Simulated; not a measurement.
# Cd8S7C, PBE: a self-consistent calculation at fixed positions

Program: an electronic-structure code (development build), plane waves with its own PAW datasets. The cell is a crystal's, with a point defect. It was generated, and needn't be a real material.

## Input

Lengths are in Å, energies in eV and positions fractional. Keys for the starting density, mixing and convergence are left out.

```yaml
crystal:
  lattice:
    - [0.0, 5.82224308, 5.82224308]
    - [5.82224308, 0.0, 5.82224308]
    - [5.82224308, 5.82224308, 0.0]
  atoms:
    - { symbol: Cd, position: [0.0, 0.0, 0.0] }
    - { symbol: Cd, position: [0.0, 0.0, 0.5] }
    - { symbol: Cd, position: [0.0, 0.5, 0.0] }
    - { symbol: Cd, position: [0.00929988, 0.49690004, 0.49690004] }
    - { symbol: Cd, position: [0.5, 0.0, 0.0] }
    - { symbol: Cd, position: [0.49690004, 0.00929988, 0.49690004] }
    - { symbol: Cd, position: [0.49690004, 0.49690004, 0.00929988] }
    - { symbol: Cd, position: [0.49690004, 0.49690004, 0.49690004] }
    - { symbol: S, position: [0.125, 0.125, 0.125] }
    - { symbol: S, position: [0.125, 0.125, 0.625] }
    - { symbol: S, position: [0.125, 0.625, 0.125] }
    - { symbol: S, position: [0.125, 0.625, 0.625] }
    - { symbol: S, position: [0.625, 0.125, 0.125] }
    - { symbol: S, position: [0.625, 0.125, 0.625] }
    - { symbol: S, position: [0.625, 0.625, 0.125] }
    - { symbol: C, position: [0.625, 0.625, 0.625], spin: 1.0 }
kpoints:
  mp_grid: { grid: [3, 3, 3], shift: [0.0, 0.0, 0.0] }
magnetization:
  spin_polarized: true
scf:
  occupations: { method: fermi_dirac, width: 0.0458 }
hamiltonian:
  pseudopotentials: { kind: paw }
  xc: pbe
basis:
  ecutwfc: 420
total_charge: -1
```

## Result

- Free energy: -72596.3422 eV per cell, -4537.2714 eV per atom (its zero depends on the PAW datasets)
- Energy extrapolated to zero smearing: -72596.3260 eV per cell
- Valence electrons: 207
- k-points at the start of the run: 4
- Spin: collinear

Electrons near each atom are the smooth valence density's integral over a sphere (radii in Å: Cd 1.40, S 1.32, C 1.06). The spheres may overlap, only waves up to 11 Å⁻¹ are summed, and the values aren't ionic charges. The spin moments are the program's own, from other spheres that don't overlap.

| Atom | Electrons | Spin moment, μB |
|---|---|---|
| Cd 1 | 18.81 | 0.00 |
| Cd 2 | 18.81 | 0.00 |
| Cd 3 | 18.81 | 0.00 |
| Cd 4 | 18.79 | 0.01 |
| Cd 5 | 18.81 | 0.00 |
| Cd 6 | 18.79 | 0.01 |
| Cd 7 | 18.79 | 0.01 |
| Cd 8 | 18.79 | 0.01 |
| S 9 | 5.42 | 0.00 |
| S 10 | 5.42 | 0.02 |
| S 11 | 5.42 | 0.02 |
| S 12 | 5.42 | 0.02 |
| S 13 | 5.42 | 0.02 |
| S 14 | 5.42 | 0.02 |
| S 15 | 5.42 | 0.02 |
| C 16 | 3.21 | 0.68 |

Long-wave Fourier components of the smooth valence density, as its integral over the cell times exp(-iG·r), in electrons:

| h k l | d, Å | Re | Im |
|---|---|---|---|
| 0 0 1 | 6.723 | 0.87 | -3.03 |
| 0 1 0 | 6.723 | 0.87 | -3.03 |
| 1 0 0 | 6.723 | 0.87 | -3.03 |
| 1 1 1 | 6.723 | -0.87 | -3.03 |
| 0 1 1 | 5.822 | 0.00 | 3.93 |
| 1 0 1 | 5.822 | 0.00 | 3.93 |
| 1 1 0 | 5.822 | 0.00 | 3.93 |
| 0 1 -1 | 4.117 | -0.77 | 0.00 |
| 1 0 -1 | 4.117 | -0.77 | 0.00 |
| 1 1 2 | 4.117 | 0.77 | 0.00 |
| 1 2 1 | 4.117 | 0.77 | 0.00 |
| 1 -1 0 | 4.117 | -0.77 | 0.00 |
| 2 1 1 | 4.117 | 0.77 | 0.00 |
| 0 1 2 | 3.511 | -0.34 | -1.04 |

This state isn't known to be the ground state.
